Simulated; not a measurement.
# HfS6, r2SCAN: a self-consistent calculation at fixed positions

Program: an electronic-structure code (development build), plane waves with its own PAW datasets. The system is an isolated atom, molecule or cluster in a periodic box.

## Input

Lengths are in Å, energies in eV and positions fractional. Keys for the starting density, mixing and convergence are left out.

```yaml
crystal:
  lattice:
    - [14.738265, 0.0, 0.0]
    - [0.0, 14.738265, 0.0]
    - [0.0, 0.0, 14.738265]
  atoms:
    - { symbol: Hf, position: [0.5, 0.5, 0.5] }
    - { symbol: S, position: [0.676447733, 0.5, 0.5] }
    - { symbol: S, position: [0.5, 0.676447733, 0.5] }
    - { symbol: S, position: [0.323552267, 0.5, 0.5] }
    - { symbol: S, position: [0.5, 0.323552267, 0.5] }
    - { symbol: S, position: [0.5, 0.5, 0.676447733] }
    - { symbol: S, position: [0.5, 0.5, 0.323552267] }
kpoints:
  mp_grid: { grid: [1, 1, 1], shift: [0.0, 0.0, 0.0] }
magnetization:
  spin_polarized: false
scf:
  occupations: { method: gaussian, width: 0.0641 }
  lower_state_search: "off"
hamiltonian:
  pseudopotentials: { kind: paw }
  xc: r2scan
basis:
  ecutwfc: 500
```

## Result

- Free energy: -21160.1074 eV per cell, -3022.8725 eV per atom (its zero depends on the PAW datasets)
- Energy extrapolated to zero smearing: -21160.0580 eV per cell
- Valence electrons: 62
- k-points at the start of the run: 1
- Spin: not polarised

Electrons near each atom are the smooth valence density's integral over a sphere (radii in Å: Hf 1.40, S 1.32). The spheres may overlap, only waves up to 11 Å⁻¹ are summed, and the values aren't ionic charges.

| Atom | Electrons |
|---|---|
| Hf 1 | 23.79 |
| S 2 | 4.89 |
| S 3 | 4.89 |
| S 4 | 4.89 |
| S 5 | 4.89 |
| S 6 | 4.89 |
| S 7 | 4.89 |

Long-wave Fourier components of the smooth valence density, as its integral over the cell times exp(-iG·r), in electrons:

| h k l | d, Å | Re | Im |
|---|---|---|---|
| 0 0 1 | 14.738 | -53.7 | 0.00 |
| 0 1 0 | 14.738 | -53.7 | 0.00 |
| 1 0 0 | 14.738 | -53.7 | 0.00 |
| 0 1 1 | 10.421 | 45.9 | 0.00 |
| 0 1 -1 | 10.421 | 45.9 | 0.00 |
| 1 0 1 | 10.421 | 45.9 | 0.00 |
| 1 0 -1 | 10.421 | 45.9 | 0.00 |
| 1 1 0 | 10.421 | 45.9 | 0.00 |
| 1 -1 0 | 10.421 | 45.9 | 0.00 |
| 1 1 1 | 8.509 | -38.7 | 0.00 |
| 1 1 -1 | 8.509 | -38.7 | 0.00 |
| 1 -1 1 | 8.509 | -38.7 | 0.00 |
| 1 -1 -1 | 8.509 | -38.7 | 0.00 |
| 0 0 2 | 7.369 | 38.3 | 0.00 |

This state isn't known to be the ground state.
